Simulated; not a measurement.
# NiH5, PBE: a self-consistent calculation at fixed positions

Program: an electronic-structure code (development build), plane waves with its own PAW datasets. The system is an isolated atom, molecule or cluster in a periodic box.

## Input

Lengths are in Å, energies in eV and positions fractional. Keys for the starting density, mixing and convergence are left out.

```yaml
crystal:
  lattice:
    - [10.502927, 0.0, 0.0]
    - [0.0, 10.714131, 0.0]
    - [0.0, 0.0, 10.366728]
  atoms:
    - { symbol: Ni, position: [0.520452967, 0.49753882, 0.51026991] }
    - { symbol: H, position: [0.61845965, 0.461049101, 0.613446909] }
    - { symbol: H, position: [0.38154035, 0.467992309, 0.527469639] }
    - { symbol: H, position: [0.564662959, 0.569675737, 0.386553091] }
    - { symbol: H, position: [0.541973213, 0.37401919, 0.440092179] }
    - { symbol: H, position: [0.498594821, 0.62598081, 0.580153423] }
kpoints:
  mp_grid: { grid: [1, 1, 1], shift: [0.0, 0.0, 0.0] }
magnetization:
  spin_polarized: false
scf:
  occupations: { method: fermi_dirac }
  lower_state_search: "off"
hamiltonian:
  pseudopotentials: { kind: paw }
  xc: pbe
basis:
  ecutwfc: 420
```

## Result

- Free energy: -5912.7972 eV per cell, -985.4662 eV per atom (its zero depends on the PAW datasets)
- Energy extrapolated to zero smearing: -5912.6675 eV per cell
- Valence electrons: 23
- k-points at the start of the run: 1
- Spin: not polarised

Electrons near each atom are the smooth valence density's integral over a sphere (radii in Å: Ni 1.38, H 0.66). The spheres may overlap, only waves up to 11 Å⁻¹ are summed, and the values aren't ionic charges.

| Atom | Electrons |
|---|---|
| Ni 1 | 18.09 |
| H 2 | 0.58 |
| H 3 | 0.60 |
| H 4 | 0.57 |
| H 5 | 0.65 |
| H 6 | 0.63 |

Long-wave Fourier components of the smooth valence density, as its integral over the cell times exp(-iG·r), in electrons:

| h k l | d, Å | Re | Im |
|---|---|---|---|
| 0 1 0 | 10.714 | -21.5 | -0.28 |
| 1 0 0 | 10.503 | -21.6 | 2.87 |
| 0 0 1 | 10.367 | -21.6 | 1.40 |
| 1 1 0 | 7.500 | 20.4 | -2.49 |
| 1 -1 0 | 7.500 | 20.1 | -2.84 |
| 0 1 1 | 7.450 | 20.1 | -1.01 |
| 0 1 -1 | 7.450 | 20.5 | 1.71 |
| 1 0 1 | 7.378 | 20.2 | -3.77 |
| 1 0 -1 | 7.378 | 20.4 | -1.31 |
| 1 1 1 | 6.077 | -18.9 | 3.41 |
| 1 1 -1 | 6.077 | -19.7 | 0.84 |
| 1 -1 1 | 6.077 | -19.2 | 3.73 |
| 1 -1 -1 | 6.077 | -18.9 | 1.54 |
| 0 2 0 | 5.357 | 18.1 | 0.57 |

This state isn't known to be the ground state.
